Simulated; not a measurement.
# Ba2TaWO6, PBE: a self-consistent calculation at fixed positions

Program: an electronic-structure code (development build), plane waves with its own PAW datasets. The cell is a known structure type with other elements put in, then strained and with its atoms displaced. It was generated, and needn't be a real material.

## Input

Lengths are in Å, energies in eV and positions fractional. Keys for the starting density, mixing and convergence are left out.

```yaml
crystal:
  lattice:
    - [-0.025035, 4.22729, 4.136507]
    - [4.070401, 0.212431, 3.899041]
    - [4.228675, 4.148098, 0.054157]
  atoms:
    - { symbol: Ba, position: [0.270483, 0.235509, 0.258583] }
    - { symbol: Ba, position: [0.750779, 0.761222, 0.754312] }
    - { symbol: Ta, position: [0.991201, 0.960705, 0.034217] }
    - { symbol: W, position: [0.508569, 0.52254, 0.485964] }
    - { symbol: O, position: [0.749418, 0.234286, 0.264008] }
    - { symbol: O, position: [0.255682, 0.763814, 0.24872] }
    - { symbol: O, position: [0.239487, 0.763182, 0.755818] }
    - { symbol: O, position: [0.728739, 0.241306, 0.741435] }
    - { symbol: O, position: [0.260779, 0.262076, 0.738353] }
    - { symbol: O, position: [0.761501, 0.737837, 0.25979] }
kpoints:
  mp_grid: { grid: [4, 4, 4], shift: [0.5, 0.0, 0.5] }
magnetization:
  spin_polarized: false
scf:
  occupations: { method: fermi_dirac }
  lower_state_search: "off"
hamiltonian:
  pseudopotentials: { kind: paw }
  xc: pbe
basis:
  ecutwfc: 420
```

## Result

- Free energy: -35630.2398 eV per cell, -3563.0240 eV per atom (its zero depends on the PAW datasets)
- Energy extrapolated to zero smearing: -35630.1678 eV per cell
- Valence electrons: 83
- k-points at the start of the run: 32
- Spin: not polarised

Electrons near each atom are the smooth valence density's integral over a sphere (radii in Å: Ba 1.40, Ta 1.40, W 1.40, O 0.95). The spheres may overlap, only waves up to 11 Å⁻¹ are summed, and the values aren't ionic charges.

| Atom | Electrons |
|---|---|
| Ba 1 | 7.46 |
| Ba 2 | 7.45 |
| Ta 3 | 11.92 |
| W 4 | 13.13 |
| O 5 | 5.71 |
| O 6 | 5.77 |
| O 7 | 5.73 |
| O 8 | 5.74 |
| O 9 | 5.70 |
| O 10 | 5.95 |

Long-wave Fourier components of the smooth valence density, as its integral over the cell times exp(-iG·r), in electrons:

| h k l | d, Å | Re | Im |
|---|---|---|---|
| 1 0 0 | 4.840 | -2.29 | 1.01 |
| 1 1 1 | 4.797 | -2.62 | 1.73 |
| 0 0 1 | 4.706 | -2.53 | -2.79 |
| 0 1 0 | 4.471 | 0.78 | 3.52 |
| 0 1 1 | 4.157 | 17.8 | 0.88 |
| 1 0 1 | 4.072 | 17.7 | -1.66 |
| 1 1 0 | 3.980 | 16.9 | 2.80 |
| 1 1 2 | 2.961 | 11.4 | -2.51 |
| 2 1 1 | 2.956 | 11.5 | -0.98 |
| 1 0 -1 | 2.944 | 11.0 | 0.49 |
| 1 -1 0 | 2.859 | 10.3 | -2.47 |
| 1 2 1 | 2.810 | 9.33 | 0.86 |
| 0 1 -1 | 2.747 | 8.78 | 2.48 |
| 0 1 2 | 2.532 | -2.71 | -1.16 |

This state isn't known to be the ground state.
